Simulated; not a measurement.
# Zn6P4, BLYP: a self-consistent calculation at fixed positions

Program: an electronic-structure code (development build), plane waves with its own PAW datasets. The cell is disordered. It was generated, and needn't be a real material.

## Input

Lengths are in Å, energies in eV and positions fractional. Keys for the starting density, mixing and convergence are left out.

```yaml
crystal:
  lattice:
    - [6.251888, 0.835575, -0.445523]
    - [0.460761, 5.43013, -0.067725]
    - [0.661025, -0.249902, 6.150975]
  atoms:
    - { symbol: Zn, position: [0.238956, 0.649341, 0.428873] }
    - { symbol: Zn, position: [0.045826, 0.297387, 0.669854] }
    - { symbol: Zn, position: [0.697005, 0.591938, 0.454069] }
    - { symbol: Zn, position: [0.541886, 0.266251, 0.156757] }
    - { symbol: Zn, position: [0.011269, 0.613762, 0.04792] }
    - { symbol: Zn, position: [0.167614, 0.069411, 0.083397] }
    - { symbol: P, position: [0.865326, 0.00609, 0.391769] }
    - { symbol: P, position: [0.782399, 0.991161, 0.814047] }
    - { symbol: P, position: [0.435837, 0.542003, 0.807182] }
    - { symbol: P, position: [0.460881, 0.073639, 0.546129] }
kpoints:
  mp_grid: { grid: [3, 4, 3], shift: [0.0, 0.5, 0.5] }
magnetization:
  spin_polarized: false
scf:
  occupations: { method: fermi_dirac }
  lower_state_search: "off"
hamiltonian:
  pseudopotentials: { kind: paw }
  xc: blyp
basis:
  ecutwfc: 420
```

## Result

- Free energy: -23005.8587 eV per cell, -2300.5859 eV per atom (its zero depends on the PAW datasets)
- Energy extrapolated to zero smearing: -23005.7741 eV per cell
- Valence electrons: 92
- k-points at the start of the run: 18
- Spin: not polarised

Electrons near each atom are the smooth valence density's integral over a sphere (radii in Å: Zn 1.40, P 1.39). The spheres may overlap, only waves up to 11 Å⁻¹ are summed, and the values aren't ionic charges.

| Atom | Electrons |
|---|---|
| Zn 1 | 11.01 |
| Zn 2 | 11.04 |
| Zn 3 | 11.02 |
| Zn 4 | 11.03 |
| Zn 5 | 10.97 |
| Zn 6 | 10.94 |
| P 7 | 4.26 |
| P 8 | 4.14 |
| P 9 | 4.06 |
| P 10 | 4.18 |

Long-wave Fourier components of the smooth valence density, as its integral over the cell times exp(-iG·r), in electrons:

| h k l | d, Å | Re | Im |
|---|---|---|---|
| 0 0 1 | 6.181 | -3.50 | -9.97 |
| 1 0 0 | 6.169 | 9.27 | -6.73 |
| 0 1 0 | 5.314 | -10.7 | -4.41 |
| 1 1 0 | 4.545 | -0.28 | 1.40 |
| 1 0 1 | 4.458 | 5.35 | 1.59 |
| 1 0 -1 | 4.280 | 8.23 | -13.0 |
| 0 1 -1 | 4.136 | 5.62 | -8.68 |
| 0 1 1 | 3.931 | 14.1 | -8.89 |
| 1 1 -1 | 3.686 | -13.3 | 16.4 |
| 1 -1 0 | 3.652 | 0.34 | -7.28 |
| 1 1 1 | 3.638 | 6.18 | 1.97 |
| 1 -1 1 | 3.229 | -20.0 | -14.6 |
| 0 0 2 | 3.090 | 15.2 | -12.6 |
| 2 0 0 | 3.084 | 4.48 | -19.2 |

This state isn't known to be the ground state.
